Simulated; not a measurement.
# Pd6Ta2, PBE: a self-consistent calculation at fixed positions

Program: an electronic-structure code (development build), plane waves with its own PAW datasets. The cell is strained, with displaced atoms. It was generated, and needn't be a real material.

## Input

Lengths are in Å, energies in eV and positions fractional. Keys for the starting density, mixing and convergence are left out.

```yaml
crystal:
  lattice:
    - [-2.006301, 5.776829, 3.868234]
    - [3.8945, -0.02554, -0.020174]
    - [1.955221, 1.94391, -3.919777]
  atoms:
    - { symbol: Pd, position: [0.391818, 0.271609, 0.841283] }
    - { symbol: Pd, position: [0.8944, 0.286447, 0.366186] }
    - { symbol: Pd, position: [0.115351, 0.742019, 0.69722] }
    - { symbol: Pd, position: [0.586353, 0.748762, 0.10487] }
    - { symbol: Ta, position: [0.962412, 0.983328, 0.963723] }
    - { symbol: Ta, position: [0.519618, 0.004714, 0.529863] }
    - { symbol: Pd, position: [0.268338, 0.514491, 0.301802] }
    - { symbol: Pd, position: [0.746981, 0.572308, 0.701892] }
kpoints:
  mp_grid: { grid: [3, 5, 4], shift: [0.0, 0.5, 0.0] }
magnetization:
  spin_polarized: false
scf:
  occupations: { method: fermi_dirac }
  lower_state_search: "off"
hamiltonian:
  pseudopotentials: { kind: paw }
  xc: pbe
basis:
  ecutwfc: 420
```

## Result

- Free energy: -61702.1224 eV per cell, -7712.7653 eV per atom (its zero depends on the PAW datasets)
- Energy extrapolated to zero smearing: -61702.0563 eV per cell
- Valence electrons: 134
- k-points at the start of the run: 31
- Spin: not polarised

Electrons near each atom are the smooth valence density's integral over a sphere (radii in Å: Pd 1.40, Ta 1.40). The spheres may overlap, only waves up to 11 Å⁻¹ are summed, and the values aren't ionic charges.

| Atom | Electrons |
|---|---|
| Pd 1 | 17.80 |
| Pd 2 | 17.64 |
| Pd 3 | 17.65 |
| Pd 4 | 17.79 |
| Ta 5 | 11.35 |
| Ta 6 | 11.46 |
| Pd 7 | 17.67 |
| Pd 8 | 17.90 |

Long-wave Fourier components of the smooth valence density, as the integral over the cell of the density times exp(-iG·r), in electrons:

| h k l | d, Å | Re | Im |
|---|---|---|---|
| 1 0 0 | 6.881 | -4.05 | 1.45 |
| 0 0 1 | 4.337 | -4.08 | 10.1 |
| 1 0 -1 | 3.896 | -8.83 | -1.99 |
| 1 -1 -1 | 3.498 | -18.8 | -7.36 |
| 1 0 1 | 3.478 | -9.10 | 0.79 |
| 0 1 0 | 3.469 | -14.7 | 7.88 |
| 2 0 0 | 3.440 | 2.06 | 4.97 |
| 1 -1 0 | 3.408 | 3.17 | 4.15 |
| 0 1 1 | 3.387 | 1.20 | 10.7 |
| 2 -1 -1 | 2.905 | 0.14 | 3.19 |
| 2 0 -1 | 2.877 | 3.58 | -2.20 |
| 1 1 0 | 2.858 | -2.55 | 2.39 |
| 2 -1 0 | 2.760 | -10.6 | -0.35 |
| 1 1 1 | 2.723 | -10.9 | -2.59 |

This state isn't known to be the ground state.
